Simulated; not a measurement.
# Mo3Li4S8, r2SCAN: a self-consistent calculation at fixed positions

Program: an electronic-structure code (development build), plane waves with its own PAW datasets. The cell is a crystal's, with a point defect. It was generated, and needn't be a real material.

## Input

Lengths are in Å, energies in eV and positions fractional. Keys for the starting density, mixing and convergence are left out.

```yaml
crystal:
  lattice:
    - [3.729727, 5.486777, 0.208771]
    - [-3.41816, 5.656135, -0.087127]
    - [0.36379, 0.289998, 6.008949]
  atoms:
    - { symbol: Mo, position: [0.47219, 0.230412, 0.509875] }
    - { symbol: Li, position: [0.022679, 0.71442, 0.043366] }
    - { symbol: Li, position: [0.92705, 0.295745, 0.978022] }
    - { symbol: Mo, position: [0.916991, 0.853182, 0.510403] }
    - { symbol: Mo, position: [0.10916, 0.187745, 0.491081] }
    - { symbol: S, position: [0.119629, 0.4244, 0.746516] }
    - { symbol: S, position: [0.91137, 0.558751, 0.270332] }
    - { symbol: S, position: [0.661896, 0.942729, 0.782099] }
    - { symbol: S, position: [0.359683, 0.100317, 0.204903] }
    - { symbol: S, position: [0.141, 0.877624, 0.732389] }
    - { symbol: S, position: [0.855468, 0.109463, 0.240996] }
    - { symbol: S, position: [0.690353, 0.389274, 0.760449] }
    - { symbol: S, position: [0.304951, 0.621211, 0.282418] }
    - { symbol: Li, position: [0.55582, 0.172922, 0.984335] }
    - { symbol: Li, position: [0.451219, 0.81546, 0.985555] }
kpoints:
  mp_grid: { grid: [3, 3, 3], shift: [0.0, 0.0, 0.0] }
magnetization:
  spin_polarized: false
scf:
  occupations: { method: tetrahedron }
  lower_state_search: "off"
hamiltonian:
  pseudopotentials: { kind: paw }
  xc: r2scan
basis:
  ecutwfc: 500
```

## Result

- Free energy: -22977.0837 eV per cell, -1531.8056 eV per atom (its zero depends on the PAW datasets)
- Valence electrons: 102
- k-points at the start of the run: 14
- Spin: not polarised

Electrons near each atom are the smooth valence density's integral over a sphere (radii in Å: Mo 1.40, Li 1.40, S 1.32). The spheres may overlap, only waves up to 11 Å⁻¹ are summed, and the values aren't ionic charges.

| Atom | Electrons |
|---|---|
| Mo 1 | 12.63 |
| Li 2 | 3.56 |
| Li 3 | 3.72 |
| Mo 4 | 13.18 |
| Mo 5 | 13.01 |
| S 6 | 5.62 |
| S 7 | 5.43 |
| S 8 | 5.86 |
| S 9 | 5.80 |
| S 10 | 5.63 |
| S 11 | 5.55 |
| S 12 | 5.36 |
| S 13 | 5.28 |
| Li 14 | 4.34 |
| Li 15 | 3.18 |

Long-wave Fourier components of the smooth valence density, as its integral over the cell times exp(-iG·r), in electrons:

| h k l | d, Å | Re | Im |
|---|---|---|---|
| 0 1 0 | 6.001 | 13.4 | -14.2 |
| 1 0 0 | 5.994 | 12.3 | -3.08 |
| 0 0 1 | 5.986 | -24.6 | 1.22 |
| 1 1 0 | 5.564 | -5.36 | 13.8 |
| 1 0 1 | 4.507 | -12.3 | 3.83 |
| 0 1 -1 | 4.352 | -8.29 | 8.79 |
| 1 1 1 | 4.204 | 1.49 | -9.00 |
| 0 1 1 | 4.132 | -7.56 | 10.1 |
| 1 0 -1 | 4.007 | -4.44 | 6.25 |
| 1 1 -1 | 3.958 | 3.36 | -10.4 |
| 1 -1 0 | 3.560 | 4.83 | -8.02 |
| 1 2 0 | 3.291 | -7.70 | 11.4 |
| 2 1 0 | 3.288 | -4.93 | -3.30 |
| 1 -1 1 | 3.204 | -19.0 | 7.37 |

This state isn't known to be the ground state.
